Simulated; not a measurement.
# Pt4Pd8, r2SCAN: a self-consistent calculation at fixed positions

Program: an electronic-structure code (development build), plane waves with its own PAW datasets. The cell is a known structure type with other elements put in, at an estimated volume. It was generated, and needn't be a real material.

## Input

Lengths are in Å, energies in eV and positions fractional. Keys for the starting density, mixing and convergence are left out.

```yaml
crystal:
  lattice:
    - [5.51198978, 0.0, 0.0]
    - [0.0, 5.51198978, 0.0]
    - [0.0, 0.0, 5.51198978]
  atoms:
    - { symbol: Pt, position: [0.0, 0.0, 0.0] }
    - { symbol: Pt, position: [0.5, 0.0, 0.5] }
    - { symbol: Pt, position: [0.5, 0.5, 0.0] }
    - { symbol: Pt, position: [0.0, 0.5, 0.5] }
    - { symbol: Pd, position: [0.383, 0.383, 0.383] }
    - { symbol: Pd, position: [0.117, 0.617, 0.883] }
    - { symbol: Pd, position: [0.883, 0.117, 0.617] }
    - { symbol: Pd, position: [0.617, 0.883, 0.117] }
    - { symbol: Pd, position: [0.617, 0.617, 0.617] }
    - { symbol: Pd, position: [0.883, 0.383, 0.117] }
    - { symbol: Pd, position: [0.117, 0.883, 0.383] }
    - { symbol: Pd, position: [0.383, 0.117, 0.883] }
kpoints:
  mp_grid: { grid: [3, 3, 3], shift: [0.0, 0.0, 0.0] }
magnetization:
  spin_polarized: false
scf:
  occupations: { method: fermi_dirac }
  lower_state_search: "off"
hamiltonian:
  pseudopotentials: { kind: paw }
  xc: r2scan
basis:
  ecutwfc: 500
```

## Result

- Free energy: -106012.9566 eV per cell, -8834.4131 eV per atom (its zero depends on the PAW datasets)
- Energy extrapolated to zero smearing: -106012.7663 eV per cell
- Valence electrons: 216
- k-points at the start of the run: 4
- Spin: not polarised

Electrons near each atom are the smooth valence density's integral over a sphere (radii in Å: Pt 1.40, Pd 1.40). The spheres may overlap, only waves up to 11 Å⁻¹ are summed, and the values aren't ionic charges.

| Atom | Electrons |
|---|---|
| Pt 1 | 18.07 |
| Pt 2 | 18.07 |
| Pt 3 | 18.07 |
| Pt 4 | 18.07 |
| Pd 5 | 18.19 |
| Pd 6 | 18.19 |
| Pd 7 | 18.19 |
| Pd 8 | 18.19 |
| Pd 9 | 18.19 |
| Pd 10 | 18.19 |
| Pd 11 | 18.19 |
| Pd 12 | 18.19 |

Long-wave Fourier components of the smooth valence density, as its integral over the cell times exp(-iG·r), in electrons:

| h k l | d, Å | Re | Im |
|---|---|---|---|
| 1 1 1 | 3.182 | 6.03 | 0.00 |
| 1 1 -1 | 3.182 | 6.03 | 0.00 |
| 1 -1 1 | 3.182 | 6.03 | 0.00 |
| 1 -1 -1 | 3.182 | 6.03 | 0.00 |
| 0 0 2 | 2.756 | 48.7 | 0.00 |
| 0 2 0 | 2.756 | 48.7 | 0.00 |
| 2 0 0 | 2.756 | 48.7 | 0.00 |
| 0 2 1 | 2.465 | 51.8 | 0.00 |
| 0 2 -1 | 2.465 | -51.8 | 0.00 |
| 1 0 2 | 2.465 | 51.8 | 0.00 |
| 1 0 -2 | 2.465 | -51.8 | 0.00 |
| 2 1 0 | 2.465 | 51.8 | 0.00 |
| 2 -1 0 | 2.465 | -51.8 | 0.00 |
| 1 1 2 | 2.250 | -34.6 | 0.00 |

This state isn't known to be the ground state.
